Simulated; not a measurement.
# Yb3AsGe8Al8, PBE: a self-consistent calculation at fixed positions

Program: an electronic-structure code (development build), plane waves with its own PAW datasets. The cell is a crystal's, with a point defect. It was generated, and needn't be a real material.

## Input

Lengths are in Å, energies in eV and positions fractional. Keys for the starting density, mixing and convergence are left out.

```yaml
crystal:
  lattice:
    - [4.206039, 7.193041, -0.185921]
    - [-4.240084, 7.212697, 0.077845]
    - [-0.222651, -0.052671, 7.05566]
  atoms:
    - { symbol: Yb, position: [0.016083, 0.996177, 0.010135] }
    - { symbol: Yb, position: [0.003175, 0.482196, 0.983125] }
    - { symbol: As, position: [0.502299, 0.000953, 0.998068] }
    - { symbol: Yb, position: [0.496964, 0.49922, 0.982352] }
    - { symbol: Ge, position: [0.159001, 0.159038, 0.75461] }
    - { symbol: Ge, position: [0.161234, 0.677158, 0.745183] }
    - { symbol: Ge, position: [0.66862, 0.170907, 0.751946] }
    - { symbol: Ge, position: [0.66006, 0.657078, 0.743983] }
    - { symbol: Ge, position: [0.330891, 0.335576, 0.25201] }
    - { symbol: Ge, position: [0.325761, 0.828144, 0.268515] }
    - { symbol: Ge, position: [0.838573, 0.33321, 0.250628] }
    - { symbol: Ge, position: [0.826608, 0.836164, 0.247513] }
    - { symbol: Al, position: [0.167225, 0.160075, 0.385435] }
    - { symbol: Al, position: [0.182781, 0.67852, 0.355001] }
    - { symbol: Al, position: [0.67102, 0.16182, 0.364513] }
    - { symbol: Al, position: [0.662575, 0.664095, 0.370734] }
    - { symbol: Al, position: [0.325137, 0.336548, 0.639447] }
    - { symbol: Al, position: [0.340286, 0.844244, 0.641089] }
    - { symbol: Al, position: [0.830729, 0.339675, 0.626119] }
    - { symbol: Al, position: [0.84024, 0.823904, 0.641401] }
kpoints:
  mp_grid: { grid: [3, 3, 3], shift: [0.5, 0.0, 0.5] }
magnetization:
  spin_polarized: false
scf:
  occupations: { method: fermi_dirac }
  lower_state_search: "off"
hamiltonian:
  pseudopotentials: { kind: paw }
  xc: pbe
basis:
  ecutwfc: 420
```

## Result

- Free energy: -84904.2547 eV per cell, -4245.2127 eV per atom (its zero depends on the PAW datasets)
- Energy extrapolated to zero smearing: -84904.0573 eV per cell
- Valence electrons: 223
- k-points at the start of the run: 14
- Spin: not polarised

Electrons near each atom are the smooth valence density's integral over a sphere (radii in Å: Yb 1.40, As 1.40, Ge 1.40, Al 1.40). The spheres may overlap, only waves up to 11 Å⁻¹ are summed, and the values aren't ionic charges.

| Atom | Electrons |
|---|---|
| Yb 1 | 22.06 |
| Yb 2 | 22.04 |
| As 3 | 13.62 |
| Yb 4 | 22.05 |
| Ge 5 | 13.23 |
| Ge 6 | 13.18 |
| Ge 7 | 13.08 |
| Ge 8 | 13.23 |
| Ge 9 | 13.07 |
| Ge 10 | 13.32 |
| Ge 11 | 13.16 |
| Ge 12 | 13.05 |
| Al 13 | 2.12 |
| Al 14 | 2.22 |
| Al 15 | 2.08 |
| Al 16 | 2.11 |
| Al 17 | 2.03 |
| Al 18 | 2.18 |
| Al 19 | 2.19 |
| Al 20 | 2.04 |

Long-wave Fourier components of the smooth valence density, as its integral over the cell times exp(-iG·r), in electrons:

| h k l | d, Å | Re | Im |
|---|---|---|---|
| 0 1 0 | 7.295 | -8.02 | -1.62 |
| 1 0 0 | 7.261 | 9.22 | -3.04 |
| 1 1 0 | 7.202 | 11.7 | -4.87 |
| 0 0 1 | 7.045 | 65.8 | 3.82 |
| 1 0 -1 | 5.220 | 9.22 | 0.06 |
| 0 1 1 | 5.190 | -6.98 | -8.89 |
| 1 1 -1 | 5.075 | 4.91 | -1.68 |
| 1 1 1 | 4.998 | 8.67 | -0.28 |
| 0 1 -1 | 4.954 | -7.56 | 1.18 |
| 1 0 1 | 4.907 | 7.88 | -2.85 |
| 1 -1 0 | 4.217 | 7.36 | 0.13 |
| 1 2 0 | 4.182 | 6.90 | 4.74 |
| 2 1 0 | 4.163 | -7.42 | -8.17 |
| 1 -1 -1 | 3.723 | 6.04 | 1.51 |

This state isn't known to be the ground state.
